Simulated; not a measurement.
# Ce2Ru4Ge2C2, r2SCAN: a self-consistent calculation at fixed positions

Program: an electronic-structure code (development build), plane waves with its own PAW datasets. The cell is a known structure type with other elements put in, at an estimated volume. It was generated, and needn't be a real material.

## Input

Lengths are in Å, energies in eV and positions fractional. Keys for the starting density, mixing and convergence are left out.

```yaml
crystal:
  lattice:
    - [3.940997, 0.0, 0.0]
    - [1.970498, -5.694894, 0.0]
    - [0.0, 0.0, -7.364416]
  atoms:
    - { symbol: Ce, position: [0.04809, 0.90382, 0.75] }
    - { symbol: Ce, position: [0.95191, 0.09618, 0.25] }
    - { symbol: Ru, position: [0.66488, 0.67024, 0.44238] }
    - { symbol: Ru, position: [0.33512, 0.32976, 0.94238] }
    - { symbol: Ru, position: [0.33512, 0.32976, 0.55762] }
    - { symbol: Ru, position: [0.66488, 0.67024, 0.05762] }
    - { symbol: Ge, position: [0.76927, 0.46146, 0.75] }
    - { symbol: Ge, position: [0.23073, 0.53854, 0.25] }
    - { symbol: C, position: [0.5, 0.0, 0.0] }
    - { symbol: C, position: [0.5, 0.0, 0.5] }
kpoints:
  mp_grid: { grid: [5, 3, 3], shift: [0.0, 0.0, 0.0] }
magnetization:
  spin_polarized: false
scf:
  occupations: { method: fermi_dirac, width: 0.0683 }
  lower_state_search: standard
hamiltonian:
  pseudopotentials: { kind: paw }
  xc: r2scan
basis:
  ecutwfc: 500
```

## Result

- Free energy: -45856.2845 eV per cell, -4585.6284 eV per atom (its zero depends on the PAW datasets)
- Energy extrapolated to zero smearing: -45856.2006 eV per cell
- Valence electrons: 124
- k-points at the start of the run: 16
- Spin: not polarised

Electrons near each atom are the smooth valence density's integral over a sphere (radii in Å: Ce 1.40, Ru 1.40, Ge 1.40, C 1.06). The spheres may overlap, only waves up to 11 Å⁻¹ are summed, and the values aren't ionic charges.

| Atom | Electrons |
|---|---|
| Ce 1 | 9.27 |
| Ce 2 | 9.27 |
| Ru 3 | 15.46 |
| Ru 4 | 15.46 |
| Ru 5 | 15.46 |
| Ru 6 | 15.46 |
| Ge 7 | 13.43 |
| Ge 8 | 13.43 |
| C 9 | 3.90 |
| C 10 | 3.90 |

Long-wave Fourier components of the smooth valence density, as its integral over the cell times exp(-iG·r), in electrons:

| h k l | d, Å | Re | Im |
|---|---|---|---|
| 0 1 0 | 5.695 | -29.1 | 0.00 |
| 0 1 1 | 4.505 | 12.8 | 0.00 |
| 0 1 -1 | 4.505 | -12.8 | 0.00 |
| 1 0 0 | 3.724 | -14.6 | 0.00 |
| 1 1 0 | 3.724 | -14.6 | 0.00 |
| 0 0 2 | 3.682 | 5.89 | 0.00 |
| 1 0 1 | 3.324 | -4.40 | 0.00 |
| 1 0 -1 | 3.324 | 4.40 | 0.00 |
| 1 1 1 | 3.324 | 4.40 | 0.00 |
| 1 1 -1 | 3.324 | -4.40 | 0.00 |
| 0 1 2 | 3.092 | 1.88 | 0.00 |
| 0 1 -2 | 3.092 | 1.88 | 0.00 |
| 0 2 0 | 2.847 | 3.80 | 0.00 |
| 1 2 0 | 2.734 | 29.1 | 0.00 |

This state isn't known to be the ground state.
